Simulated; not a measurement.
# I6HgAs2, r2SCAN: a self-consistent calculation at fixed positions

Program: an electronic-structure code (development build), plane waves with its own PAW datasets. The cell is a known structure type with other elements put in, at an estimated volume. It was generated, and needn't be a real material.

## Input

Lengths are in Å, energies in eV and positions fractional. Keys for the starting density, mixing and convergence are left out.

```yaml
crystal:
  lattice:
    - [0.0, 5.622782, 5.622782]
    - [5.622782, 0.0, 5.622782]
    - [5.622782, 5.622782, 0.0]
  atoms:
    - { symbol: I, position: [0.7563, 0.2437, 0.2437] }
    - { symbol: I, position: [0.2437, 0.7563, 0.2437] }
    - { symbol: I, position: [0.2437, 0.7563, 0.7563] }
    - { symbol: I, position: [0.7563, 0.2437, 0.7563] }
    - { symbol: I, position: [0.2437, 0.2437, 0.7563] }
    - { symbol: I, position: [0.7563, 0.7563, 0.2437] }
    - { symbol: Hg, position: [0.0, 0.0, 0.0] }
    - { symbol: As, position: [0.25, 0.25, 0.25] }
    - { symbol: As, position: [0.75, 0.75, 0.75] }
kpoints:
  mp_grid: { grid: [3, 3, 3], shift: [0.0, 0.0, 0.0] }
magnetization:
  spin_polarized: false
scf:
  occupations: { method: fermi_dirac }
  lower_state_search: "off"
hamiltonian:
  pseudopotentials: { kind: paw }
  xc: r2scan
basis:
  ecutwfc: 500
```

## Result

- Free energy: -68717.8643 eV per cell, -7635.3183 eV per atom (its zero depends on the PAW datasets)
- Energy extrapolated to zero smearing: -68717.5988 eV per cell
- Valence electrons: 152
- k-points at the start of the run: 4
- Spin: not polarised

Electrons near each atom are the smooth valence density's integral over a sphere (radii in Å: I 1.40, Hg 1.40, As 1.40). The spheres may overlap, only waves up to 11 Å⁻¹ are summed, and the values aren't ionic charges.

| Atom | Electrons |
|---|---|
| I 1 | 15.02 |
| I 2 | 15.02 |
| I 3 | 15.02 |
| I 4 | 15.02 |
| I 5 | 15.02 |
| I 6 | 15.02 |
| Hg 7 | 18.77 |
| As 8 | 13.26 |
| As 9 | 13.26 |

Long-wave Fourier components of the smooth valence density, as its integral over the cell times exp(-iG·r), in electrons:

| h k l | d, Å | Re | Im |
|---|---|---|---|
| 1 1 1 | 6.493 | 21.3 | 0.00 |
| 0 1 0 | 6.493 | 21.3 | 0.00 |
| 1 0 0 | 6.493 | 21.3 | 0.00 |
| 0 0 1 | 6.493 | 21.3 | 0.00 |
| 0 1 1 | 5.623 | 20.0 | 0.00 |
| 1 0 1 | 5.623 | 20.0 | 0.00 |
| 1 1 0 | 5.623 | 20.0 | 0.00 |
| 0 1 -1 | 3.976 | 13.3 | 0.00 |
| 1 0 -1 | 3.976 | 13.3 | 0.00 |
| 1 1 2 | 3.976 | 13.3 | 0.00 |
| 1 2 1 | 3.976 | 13.3 | 0.00 |
| 1 -1 0 | 3.976 | 13.3 | 0.00 |
| 2 1 1 | 3.976 | 13.3 | 0.00 |
| 1 2 2 | 3.391 | 12.8 | 0.00 |

This state isn't known to be the ground state.
